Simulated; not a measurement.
# Ni2TiGa, PBE: a self-consistent calculation at fixed positions

Program: an electronic-structure code (development build), plane waves with its own PAW datasets. The cell matches entry 1522461 of the Crystallography Open Database, at 1.025 times its volume per atom.

## Input

Lengths are in Å, energies in eV and positions fractional. Keys for the starting density, mixing and convergence are left out.

```yaml
crystal:
  lattice:
    - [0.0, 2.963921, 2.963921]
    - [2.963921, 0.0, 2.963921]
    - [2.963921, 2.963921, 0.0]
  atoms:
    - { symbol: Ni, position: [0.25, 0.25, 0.25] }
    - { symbol: Ni, position: [0.75, 0.75, 0.75] }
    - { symbol: Ti, position: [0.5, 0.5, 0.5] }
    - { symbol: Ga, position: [0.0, 0.0, 0.0] }
kpoints:
  mp_grid: { grid: [5, 5, 5], shift: [0.0, 0.0, 0.0] }
magnetization:
  spin_polarized: false
scf:
  occupations: { method: fermi_dirac }
  lower_state_search: "off"
hamiltonian:
  pseudopotentials: { kind: paw }
  xc: pbe
basis:
  ecutwfc: 420
```

## Result

- Free energy: -17964.3344 eV per cell, -4491.0836 eV per atom (its zero depends on the PAW datasets)
- Energy extrapolated to zero smearing: -17964.2758 eV per cell
- Valence electrons: 61
- k-points at the start of the run: 10
- Spin: not polarised

Electrons near each atom are the smooth valence density's integral over a sphere (radii in Å: Ni 1.38, Ti 1.40, Ga 1.40). The spheres may overlap, only waves up to 11 Å⁻¹ are summed, and the values aren't ionic charges.

| Atom | Electrons |
|---|---|
| Ni 1 | 17.90 |
| Ni 2 | 17.90 |
| Ti 3 | 11.14 |
| Ga 4 | 12.56 |

Long-wave Fourier components of the smooth valence density, as its integral over the cell times exp(-iG·r), in electrons:

| h k l | d, Å | Re | Im |
|---|---|---|---|
| 1 1 1 | 3.422 | 1.71 | 0.00 |
| 0 1 0 | 3.422 | 1.71 | 0.00 |
| 1 0 0 | 3.422 | 1.71 | 0.00 |
| 0 0 1 | 3.422 | 1.71 | 0.00 |
| 0 1 1 | 2.964 | -10.9 | 0.00 |
| 1 0 1 | 2.964 | -10.9 | 0.00 |
| 1 1 0 | 2.964 | -10.9 | 0.00 |
| 1 1 2 | 2.096 | 33.9 | 0.00 |
| 1 -1 0 | 2.096 | 33.9 | 0.00 |
| 0 1 -1 | 2.096 | 33.9 | 0.00 |
| 1 0 -1 | 2.096 | 33.9 | 0.00 |
| 1 2 1 | 2.096 | 33.9 | 0.00 |
| 2 1 1 | 2.096 | 33.9 | 0.00 |
| 0 2 1 | 1.787 | 2.21 | 0.00 |

This state isn't known to be the ground state.
